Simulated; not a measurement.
# Fe2O2Br2, r2SCANh: a self-consistent calculation at fixed positions

Program: an electronic-structure code (development build), plane waves with its own PAW datasets. The cell is a known structure type with other elements put in, at an estimated volume. It was generated, and needn't be a real material.

## Input

Lengths are in Å, energies in eV and positions fractional. Keys for the starting density, mixing and convergence are left out.

```yaml
crystal:
  lattice:
    - [3.758493, 0.0, 0.0]
    - [0.0, 3.460752, 0.0]
    - [0.0, 0.0, 8.464798]
  atoms:
    - { symbol: Fe, position: [0.25, 0.75, 0.1108], spin: 4.0 }
    - { symbol: Fe, position: [0.75, 0.25, 0.8892], spin: -4.0 }
    - { symbol: O, position: [0.25, 0.25, 0.945] }
    - { symbol: O, position: [0.75, 0.75, 0.055] }
    - { symbol: Br, position: [0.25, 0.25, 0.328] }
    - { symbol: Br, position: [0.75, 0.75, 0.672] }
kpoints:
  mp_grid: { grid: [3, 3, 1], shift: [0, 0, 0] }
magnetization:
  spin_polarized: true
scf:
  occupations: { method: fermi_dirac, width: 0.0226 }
hamiltonian:
  pseudopotentials: { kind: paw }
  xc: r2scanh
basis:
  ecutwfc: 500
```

## Result

The hybrid ran on the mesh above. Its free energy and density were then corrected to a 5×5×2 mesh, by adding the change that an r2SCAN run showed between the two meshes.

- Free energy: -15694.5506 eV per cell, -2615.7584 eV per atom (its zero depends on the PAW datasets)
- Valence electrons: 58
- k-points at the start of the run: 4
- Spin: collinear
- Total spin moment of the cell: about 0.0 μB

Electrons near each atom are the smooth valence density's integral over a sphere (radii in Å: Fe 1.40, O 0.95, Br 1.40). The spheres may overlap, only waves up to 11 Å⁻¹ are summed, and the values aren't ionic charges. The spin moments are the program's own, from other spheres that don't overlap.

| Atom | Electrons | Spin moment, μB |
|---|---|---|
| Fe 1 | 15.41 | 3.87 |
| Fe 2 | 15.41 | -3.87 |
| O 3 | 5.75 | -0.08 |
| O 4 | 5.75 | 0.08 |
| Br 5 | 6.13 | 0.21 |
| Br 6 | 6.13 | -0.21 |

Long-wave Fourier components of the smooth valence density, as its integral over the cell times exp(-iG·r), in electrons:

| h k l | d, Å | Re | Im |
|---|---|---|---|
| 0 0 1 | 8.465 | 28.1 | 0.00 |
| 0 0 2 | 4.232 | 7.57 | 0.00 |
| 1 0 1 | 3.435 | -18.2 | 0.00 |
| 1 0 -1 | 3.435 | 18.2 | 0.00 |
| 0 1 1 | 3.203 | 12.2 | 0.00 |
| 0 1 -1 | 3.203 | -12.2 | 0.00 |
| 0 0 3 | 2.822 | -1.22 | 0.00 |
| 1 0 2 | 2.810 | -11.6 | 0.00 |
| 1 0 -2 | 2.810 | 11.6 | 0.00 |
| 0 1 2 | 2.679 | 29.6 | 0.00 |
| 0 1 -2 | 2.679 | -29.6 | 0.00 |
| 1 1 0 | 2.546 | 8.24 | 0.00 |
| 1 -1 0 | 2.546 | -8.24 | 0.00 |
| 1 1 1 | 2.438 | 9.40 | 0.00 |

This state isn't known to be the ground state. A hybrid can settle in a wrong state on a partly filled d or f shell, so these values are doubtful.
